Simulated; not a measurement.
# Ag5Gd, r2SCAN with spin-orbit coupling: a self-consistent calculation at fixed positions

Program: an electronic-structure code (development build), plane waves with its own PAW datasets. The cell is a known structure type with other elements put in, at an estimated volume. It was generated, and needn't be a real material.

## Input

Lengths are in Å, energies in eV and positions fractional. Keys for the starting density, mixing and convergence are left out.

```yaml
crystal:
  lattice:
    - [5.485886, 0.0, 0.0]
    - [-2.742943, 4.75092, 0.0]
    - [0.0, 0.0, 4.511348]
  atoms:
    - { symbol: Ag, position: [0.5, 0.0, 0.5] }
    - { symbol: Ag, position: [0.5, 0.5, 0.5] }
    - { symbol: Ag, position: [0.0, 0.5, 0.5] }
    - { symbol: Ag, position: [0.3333, 0.6667, 0.0] }
    - { symbol: Ag, position: [0.6666, 0.3333, 0.0] }
    - { symbol: Gd, position: [0.0, 0.0, 0.0], spin: 7, spin_axis: [0.0, 0.0, 1.0] }
kpoints:
  mp_grid: { grid: [4, 4, 4], shift: [0.0, 0.0, 0.5] }
magnetization:
  noncollinear: true
  spin_orbit: true
scf:
  occupations: { method: fermi_dirac }
hamiltonian:
  pseudopotentials: { kind: paw_fr }
  xc: r2scan
basis:
  ecutwfc: 500
```

## Result

- Free energy: -47309.1268 eV per cell, -7884.8545 eV per atom (its zero depends on the PAW datasets)
- Energy extrapolated to zero smearing: -47309.0669 eV per cell
- Valence electrons: 113
- k-points at the start of the run: 20
- Spin: spinor wavefunctions
- Total spin moment of the cell: about (0.0, 0.0, 7.9) μB

Electrons near each atom are the smooth valence density's integral over a sphere (radii in Å: Ag 1.40, Gd 1.40). The spheres may overlap, only waves up to 11 Å⁻¹ are summed, and the values aren't ionic charges. The spin moments are the program's own, under a smooth weight round each atom that overlaps its neighbours', so an atom can show some of a neighbour's spin and they needn't add up to the total.

| Atom | Electrons | Spin moment (x, y, z), μB |
|---|---|---|
| Ag 1 | 18.24 | 0.00, 0.00, 0.04 |
| Ag 2 | 18.24 | 0.00, 0.00, 0.04 |
| Ag 3 | 18.24 | 0.00, 0.00, 0.04 |
| Ag 4 | 18.24 | 0.00, 0.00, 0.03 |
| Ag 5 | 18.24 | 0.00, 0.00, 0.03 |
| Gd 6 | 15.54 | 0.00, 0.00, 6.87 |

Long-wave Fourier components of the smooth valence density, as its integral over the cell times exp(-iG·r), in electrons:

| h k l | d, Å | Re | Im |
|---|---|---|---|
| 0 1 0 | 4.751 | -18.1 | 0.00 |
| 1 0 0 | 4.751 | -18.1 | -0.01 |
| 1 -1 0 | 4.751 | -18.1 | -0.01 |
| 0 0 1 | 4.511 | -2.15 | 0.00 |
| 0 1 1 | 3.271 | 11.1 | 0.00 |
| 0 1 -1 | 3.271 | 11.1 | 0.00 |
| 1 0 1 | 3.271 | 11.1 | 0.00 |
| 1 0 -1 | 3.271 | 11.1 | 0.00 |
| 1 -1 1 | 3.271 | 11.1 | 0.00 |
| 1 -1 -1 | 3.271 | 11.1 | 0.00 |
| 1 1 0 | 2.743 | 21.2 | 0.01 |
| 1 -2 0 | 2.743 | 21.2 | 0.01 |
| 2 -1 0 | 2.743 | 21.2 | 0.01 |
| 0 2 0 | 2.376 | 28.7 | 0.00 |

This state isn't known to be the ground state.
